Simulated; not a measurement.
# As2Mn2O7, a composed functional: a self-consistent calculation at fixed positions

Program: an electronic-structure code (development build), plane waves with its own PAW datasets. The cell is strained, with displaced atoms. It was generated, and needn't be a real material.

## Input

Lengths are in Å, energies in eV and positions fractional. Keys for the starting density, mixing and convergence are left out.

```yaml
crystal:
  lattice:
    - [3.319063, 4.332752, 0.10774]
    - [3.443423, -4.428556, -0.119399]
    - [1.068001, -0.136484, -4.516491]
  atoms:
    - { symbol: As, position: [0.778731, 0.782649, 0.394037] }
    - { symbol: As, position: [0.231603, 0.223833, 0.592208] }
    - { symbol: Mn, position: [0.698638, 0.300412, 0.999001] }
    - { symbol: Mn, position: [0.303138, 0.688729, 0.031765] }
    - { symbol: O, position: [0.608558, 0.611273, 0.723822] }
    - { symbol: O, position: [0.400437, 0.400029, 0.29429] }
    - { symbol: O, position: [0.996377, 0.994691, 0.49086] }
    - { symbol: O, position: [0.589574, 0.922321, 0.225044] }
    - { symbol: O, position: [0.079648, 0.400296, 0.783698] }
    - { symbol: O, position: [0.392564, 0.078834, 0.770265] }
    - { symbol: O, position: [0.935164, 0.607825, 0.221746] }
kpoints:
  mp_grid: { grid: [4, 4, 4], shift: [0.0, 0.0, 0.5] }
magnetization:
  spin_polarized: false
scf:
  occupations: { method: fermi_dirac }
  lower_state_search: "off"
hamiltonian:
  pseudopotentials: { kind: paw }
  xc: { exchange: rpw86, correlation: pbe }
basis:
  ecutwfc: 420
```

## Result

- Free energy: -21625.4593 eV per cell, -1965.9508 eV per atom (its zero depends on the PAW datasets)
- Energy extrapolated to zero smearing: -21625.2281 eV per cell
- Valence electrons: 102
- k-points at the start of the run: 32
- Spin: not polarised

Electrons near each atom are the smooth valence density's integral over a sphere (radii in Å: As 1.40, Mn 1.40, O 0.95). The spheres may overlap, only waves up to 11 Å⁻¹ are summed, and the values aren't ionic charges.

| Atom | Electrons |
|---|---|
| As 1 | 17.22 |
| As 2 | 17.44 |
| Mn 3 | 14.17 |
| Mn 4 | 14.32 |
| O 5 | 5.79 |
| O 6 | 5.92 |
| O 7 | 6.02 |
| O 8 | 5.86 |
| O 9 | 5.70 |
| O 10 | 5.96 |
| O 11 | 5.76 |

Long-wave Fourier components of the smooth valence density, as its integral over the cell times exp(-iG·r), in electrons:

| h k l | d, Å | Re | Im |
|---|---|---|---|
| 0 1 0 | 5.297 | -6.58 | 0.29 |
| 1 0 0 | 5.219 | -6.97 | -0.66 |
| 0 0 1 | 4.510 | 1.06 | -3.33 |
| 1 -1 0 | 4.375 | 10.8 | 0.31 |
| 0 1 1 | 3.876 | 4.88 | 0.35 |
| 1 0 1 | 3.702 | 1.88 | 0.96 |
| 1 1 0 | 3.289 | -9.25 | 1.94 |
| 1 -1 -1 | 3.226 | -43.0 | -0.33 |
| 1 0 -1 | 3.182 | -25.0 | 0.82 |
| 0 1 -1 | 3.115 | -31.0 | 0.05 |
| 1 -1 1 | 3.061 | -38.1 | 2.33 |
| 1 1 1 | 3.009 | 42.7 | -3.13 |
| 1 -2 0 | 2.682 | 16.8 | -1.64 |
| 2 -1 0 | 2.651 | 14.3 | -0.80 |

This state isn't known to be the ground state.
